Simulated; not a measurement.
# Ag3CuO4, r2SCAN with spin-orbit coupling: a self-consistent calculation at fixed positions

Program: an electronic-structure code (development build), plane waves with its own PAW datasets. The cell is a known structure type with other elements put in, at an estimated volume. It was generated, and needn't be a real material.

## Input

Lengths are in Å, energies in eV and positions fractional. Keys for the starting density, mixing and convergence are left out.

```yaml
crystal:
  lattice:
    - [0.0, 4.936735, 0.0]
    - [4.936735, 0.0, 0.0]
    - [2.468368, 2.468368, -4.821781]
  atoms:
    - { symbol: Ag, position: [0.5, 0.5, 0.0] }
    - { symbol: Cu, position: [0.0, 0.0, 0.0], spin: 1, spin_axis: [0.41466, 0.41466, -0.81001] }
    - { symbol: Ag, position: [0.25, 0.75, 0.5] }
    - { symbol: Ag, position: [0.75, 0.25, 0.5] }
    - { symbol: O, position: [0.0989, 0.7005, 0.2006] }
    - { symbol: O, position: [0.2995, 0.2995, 0.7994] }
    - { symbol: O, position: [0.7005, 0.0989, 0.2006] }
    - { symbol: O, position: [0.9011, 0.9011, 0.7994] }
kpoints:
  mp_grid: { grid: [4, 4, 4], shift: [0.0, 0.0, 0.0] }
magnetization:
  noncollinear: true
  spin_orbit: true
scf:
  occupations: { method: fermi_dirac }
hamiltonian:
  pseudopotentials: { kind: paw_fr }
  xc: r2scan
basis:
  ecutwfc: 500
```

## Result

- Free energy: -31681.6184 eV per cell, -3960.2023 eV per atom (its zero depends on the PAW datasets)
- Energy extrapolated to zero smearing: -31681.5373 eV per cell
- Valence electrons: 100
- k-points at the start of the run: 36
- Spin: spinor wavefunctions
- Total spin moment of the cell: about (0.1, 0.1, -0.1) μB

Electrons near each atom are the smooth valence density's integral over a sphere (radii in Å: Ag 1.40, Cu 1.40, O 0.95). The spheres may overlap, only waves up to 11 Å⁻¹ are summed, and the values aren't ionic charges. The spin moments are the program's own, under a smooth weight round each atom that overlaps its neighbours', so an atom can show some of a neighbour's spin and they needn't add up to the total.

| Atom | Electrons | Spin moment (x, y, z), μB |
|---|---|---|
| Ag 1 | 17.84 | 0.00, 0.00, 0.00 |
| Cu 2 | 21.27 | 0.02, 0.02, -0.04 |
| Ag 3 | 17.88 | 0.00, 0.00, 0.00 |
| Ag 4 | 17.88 | 0.00, 0.00, 0.00 |
| O 5 | 5.65 | 0.01, 0.01, -0.01 |
| O 6 | 5.65 | 0.01, 0.01, -0.01 |
| O 7 | 5.65 | 0.01, 0.01, -0.01 |
| O 8 | 5.65 | 0.01, 0.01, -0.01 |

Long-wave Fourier components of the smooth valence density, as its integral over the cell times exp(-iG·r), in electrons:

| h k l | d, Å | Re | Im |
|---|---|---|---|
| 0 0 1 | 4.822 | 7.40 | 0.00 |
| 0 1 1 | 4.394 | 6.26 | 0.00 |
| 1 0 1 | 4.394 | 6.26 | 0.00 |
| 0 1 0 | 4.394 | 6.26 | 0.00 |
| 1 0 0 | 4.394 | 6.26 | 0.00 |
| 1 -1 0 | 3.491 | 3.18 | 0.00 |
| 1 1 1 | 3.491 | 3.18 | 0.00 |
| 1 1 2 | 2.828 | 50.7 | -14.7 |
| 1 -1 1 | 2.828 | 50.7 | 14.7 |
| 1 -1 -1 | 2.828 | 50.7 | -14.7 |
| 1 1 0 | 2.828 | 50.7 | 14.7 |
| 0 1 2 | 2.694 | 0.28 | 0.00 |
| 1 0 2 | 2.694 | 0.28 | 0.00 |
| 0 1 -1 | 2.694 | 0.28 | 0.00 |

This state isn't known to be the ground state.
